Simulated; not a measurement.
# Ti2As2Te2, PBE: a self-consistent calculation at fixed positions

Program: an electronic-structure code (development build), plane waves with its own PAW datasets. The cell is strained, with displaced atoms. It was generated, and needn't be a real material.

## Input

Lengths are in Å, energies in eV and positions fractional. Keys for the starting density, mixing and convergence are left out.

```yaml
crystal:
  lattice:
    - [-0.001667, 5.272928, 0.001763]
    - [3.590561, -0.001135, 0.001088]
    - [1.792498, 2.633748, -6.422749]
  atoms:
    - { symbol: Ti, position: [0.063196, 0.642359, 0.784054] }
    - { symbol: Ti, position: [0.858417, 0.390908, 0.273563] }
    - { symbol: As, position: [0.238105, 0.952789, 0.046068] }
    - { symbol: As, position: [0.767939, 0.996137, 0.993402] }
    - { symbol: Te, position: [0.299295, 0.306643, 0.399742] }
    - { symbol: Te, position: [0.740234, 0.738005, 0.557092] }
kpoints:
  mp_grid: { grid: [4, 5, 3], shift: [0.5, 0.5, 0.0] }
magnetization:
  spin_polarized: false
scf:
  occupations: { method: fermi_dirac }
  lower_state_search: "off"
hamiltonian:
  pseudopotentials: { kind: paw }
  xc: pbe
basis:
  ecutwfc: 420
```

## Result

- Free energy: -28674.0588 eV per cell, -4779.0098 eV per atom (its zero depends on the PAW datasets)
- Energy extrapolated to zero smearing: -28674.0303 eV per cell
- Valence electrons: 86
- k-points at the start of the run: 30
- Spin: not polarised

Electrons near each atom are the smooth valence density's integral over a sphere (radii in Å: Ti 1.40, As 1.40, Te 1.40). The spheres may overlap, only waves up to 11 Å⁻¹ are summed, and the values aren't ionic charges.

| Atom | Electrons |
|---|---|
| Ti 1 | 10.94 |
| Ti 2 | 11.19 |
| As 3 | 14.07 |
| As 4 | 14.27 |
| Te 5 | 14.18 |
| Te 6 | 14.33 |

Long-wave Fourier components of the smooth valence density, as its integral over the cell times exp(-iG·r), in electrons:

| h k l | d, Å | Re | Im |
|---|---|---|---|
| 0 0 1 | 6.424 | 2.83 | -6.75 |
| 1 0 0 | 4.879 | 12.7 | 4.38 |
| 1 0 1 | 4.877 | 2.56 | 0.90 |
| 0 1 0 | 3.459 | 5.60 | 5.27 |
| 0 1 1 | 3.458 | 4.68 | 4.24 |
| 1 0 -1 | 3.325 | 9.71 | -6.41 |
| 1 0 2 | 3.323 | -2.20 | 4.87 |
| 0 0 2 | 3.212 | 15.5 | 3.53 |
| 1 -1 0 | 2.969 | 4.39 | -4.54 |
| 1 1 1 | 2.967 | 5.32 | -1.75 |
| 0 1 -1 | 2.752 | 37.4 | 2.67 |
| 0 1 2 | 2.751 | 38.3 | -4.00 |
| 1 -1 1 | 2.695 | -16.6 | -0.76 |
| 1 -1 -1 | 2.695 | -14.8 | 0.37 |

This state isn't known to be the ground state.
